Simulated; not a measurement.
# Cs2Co2Cl6, r2SCAN: a self-consistent calculation at fixed positions

Program: an electronic-structure code (development build), plane waves with its own PAW datasets. The cell matches entry 1539115 of the Crystallography Open Database, at 1.030 times its volume per atom.

## Input

Lengths are in Å, energies in eV and positions fractional. Keys for the starting density, mixing and convergence are left out.

```yaml
crystal:
  lattice:
    - [7.273246, 0.0, 0.0]
    - [-3.636623, 6.298818, 0.0]
    - [0.0, 0.0, 6.091251]
  atoms:
    - { symbol: Cs, position: [0.3333, 0.6667, 0.75] }
    - { symbol: Cs, position: [0.6666, 0.3333, 0.25] }
    - { symbol: Co, position: [0.0, 0.0, 0.0] }
    - { symbol: Co, position: [0.0, 0.0, 0.5] }
    - { symbol: Cl, position: [0.1545, 0.8455, 0.25] }
    - { symbol: Cl, position: [0.309, 0.1545, 0.75] }
    - { symbol: Cl, position: [0.1545, 0.309, 0.25] }
    - { symbol: Cl, position: [0.8455, 0.1545, 0.75] }
    - { symbol: Cl, position: [0.691, 0.8455, 0.25] }
    - { symbol: Cl, position: [0.8455, 0.691, 0.75] }
kpoints:
  mp_grid: { grid: [3, 3, 3], shift: [0.0, 0.0, 0.0] }
magnetization:
  spin_polarized: false
scf:
  occupations: { method: fermi_dirac }
  lower_state_search: "off"
hamiltonian:
  pseudopotentials: { kind: paw }
  xc: r2scan
basis:
  ecutwfc: 500
```

## Result

- Free energy: -28148.9407 eV per cell, -2814.8941 eV per atom (its zero depends on the PAW datasets)
- Energy extrapolated to zero smearing: -28148.7643 eV per cell
- Valence electrons: 94
- k-points at the start of the run: 8
- Spin: not polarised

Electrons near each atom are the smooth valence density's integral over a sphere (radii in Å: Cs 1.40, Co 1.39, Cl 1.28). The spheres may overlap, only waves up to 11 Å⁻¹ are summed, and the values aren't ionic charges.

| Atom | Electrons |
|---|---|
| Cs 1 | 6.66 |
| Cs 2 | 6.66 |
| Co 3 | 16.22 |
| Co 4 | 16.22 |
| Cl 5 | 6.22 |
| Cl 6 | 6.22 |
| Cl 7 | 6.22 |
| Cl 8 | 6.22 |
| Cl 9 | 6.22 |
| Cl 10 | 6.22 |

Long-wave Fourier components of the smooth valence density, as its integral over the cell times exp(-iG·r), in electrons:

| h k l | d, Å | Re | Im |
|---|---|---|---|
| 0 1 0 | 6.299 | 33.7 | 0.00 |
| 1 0 0 | 6.299 | 33.7 | 0.00 |
| 1 -1 0 | 6.299 | 33.7 | 0.00 |
| 0 1 1 | 4.379 | -1.56 | 0.00 |
| 0 1 -1 | 4.379 | 1.56 | 0.00 |
| 1 0 1 | 4.379 | 1.56 | 0.00 |
| 1 0 -1 | 4.379 | -1.56 | 0.00 |
| 1 -1 1 | 4.379 | -1.56 | 0.00 |
| 1 -1 -1 | 4.379 | 1.56 | 0.00 |
| 1 1 0 | 3.637 | 26.9 | 0.00 |
| 1 -2 0 | 3.637 | 26.9 | 0.00 |
| 2 -1 0 | 3.637 | 26.9 | 0.01 |
| 0 2 0 | 3.149 | 11.3 | 0.00 |
| 2 0 0 | 3.149 | 11.3 | 0.00 |

This state isn't known to be the ground state.
